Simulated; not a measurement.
# AuF5CuFe6Ge2, a composed functional: a self-consistent calculation at fixed positions

Program: an electronic-structure code (development build), plane waves with its own PAW datasets. The cell is a stack of two films. It was generated, and needn't be a real material.

## Input

Lengths are in Å, energies in eV and positions fractional. Keys for the starting density, mixing and convergence are left out.

```yaml
crystal:
  lattice:
    - [4.000476, -0.017251, 0.028797]
    - [-0.449013, 5.504849, 0.03445]
    - [0.071889, 0.069788, 10.004005]
  atoms:
    - { symbol: Au, position: [0.474385, 0.420623, 0.423097] }
    - { symbol: F, position: [0.607689, 0.593196, 0.095774] }
    - { symbol: F, position: [0.838827, 0.297101, 0.30585] }
    - { symbol: F, position: [0.17961, 0.952111, 0.193777] }
    - { symbol: F, position: [0.741875, 0.125375, 0.035951] }
    - { symbol: F, position: [0.674422, 0.75744, 0.350439] }
    - { symbol: Cu, position: [0.73043, 0.955284, 0.196773] }
    - { symbol: Fe, position: [0.103683, 0.148567, 0.589581] }
    - { symbol: Fe, position: [0.627344, 0.407296, 0.661862] }
    - { symbol: Fe, position: [0.171384, 0.40283, 0.813909] }
    - { symbol: Fe, position: [0.636074, 0.160555, 0.880592] }
    - { symbol: Fe, position: [0.167877, 0.908855, 0.835714] }
    - { symbol: Fe, position: [0.643168, 0.929586, 0.652816] }
    - { symbol: Ge, position: [0.164199, 0.646712, 0.586869] }
    - { symbol: Ge, position: [0.638064, 0.646334, 0.895074] }
kpoints:
  mp_grid: { grid: [5, 3, 2], shift: [0.5, 0.5, 0.5] }
magnetization:
  spin_polarized: false
scf:
  occupations: { method: fermi_dirac }
  lower_state_search: "off"
hamiltonian:
  pseudopotentials: { kind: paw }
  xc: { exchange: r2scan, correlation: pbe }
basis:
  ecutwfc: 500
```

## Result

- Free energy: -59342.9431 eV per cell, -3956.1962 eV per atom (its zero depends on the PAW datasets)
- Energy extrapolated to zero smearing: -59342.5847 eV per cell
- Valence electrons: 197
- k-points at the start of the run: 15
- Spin: not polarised

Electrons near each atom are the smooth valence density's integral over a sphere (radii in Å: Au 1.40, F 0.96, Cu 1.40, Fe 1.40, Ge 1.40). The spheres may overlap, only waves up to 11 Å⁻¹ are summed, and the values aren't ionic charges.

| Atom | Electrons |
|---|---|
| Au 1 | 17.98 |
| F 2 | 6.68 |
| F 3 | 6.72 |
| F 4 | 6.74 |
| F 5 | 6.89 |
| F 6 | 6.76 |
| Cu 7 | 19.07 |
| Fe 8 | 15.63 |
| Fe 9 | 15.98 |
| Fe 10 | 15.80 |
| Fe 11 | 16.78 |
| Fe 12 | 15.63 |
| Fe 13 | 15.69 |
| Ge 14 | 13.12 |
| Ge 15 | 13.08 |

Long-wave Fourier components of the smooth valence density, as its integral over the cell times exp(-iG·r), in electrons:

| h k l | d, Å | Re | Im |
|---|---|---|---|
| 0 0 1 | 10.002 | -7.31 | 37.4 |
| 0 1 0 | 5.503 | 8.57 | -8.03 |
| 0 0 2 | 5.001 | -20.3 | -1.50 |
| 0 1 1 | 4.850 | 28.1 | -2.60 |
| 0 1 -1 | 4.793 | 10.1 | 17.0 |
| 1 0 0 | 3.986 | -22.1 | 25.9 |
| 0 1 2 | 3.727 | -10.6 | -25.2 |
| 1 0 1 | 3.722 | 20.9 | 19.0 |
| 1 0 -1 | 3.683 | -23.6 | 13.7 |
| 0 1 -2 | 3.676 | -24.9 | 16.1 |
| 1 -1 0 | 3.368 | 16.1 | 15.6 |
| 0 0 3 | 3.334 | -15.2 | 31.1 |
| 1 -1 1 | 3.196 | -1.66 | -8.98 |
| 1 -1 -1 | 3.187 | -20.0 | 10.8 |

This state isn't known to be the ground state.
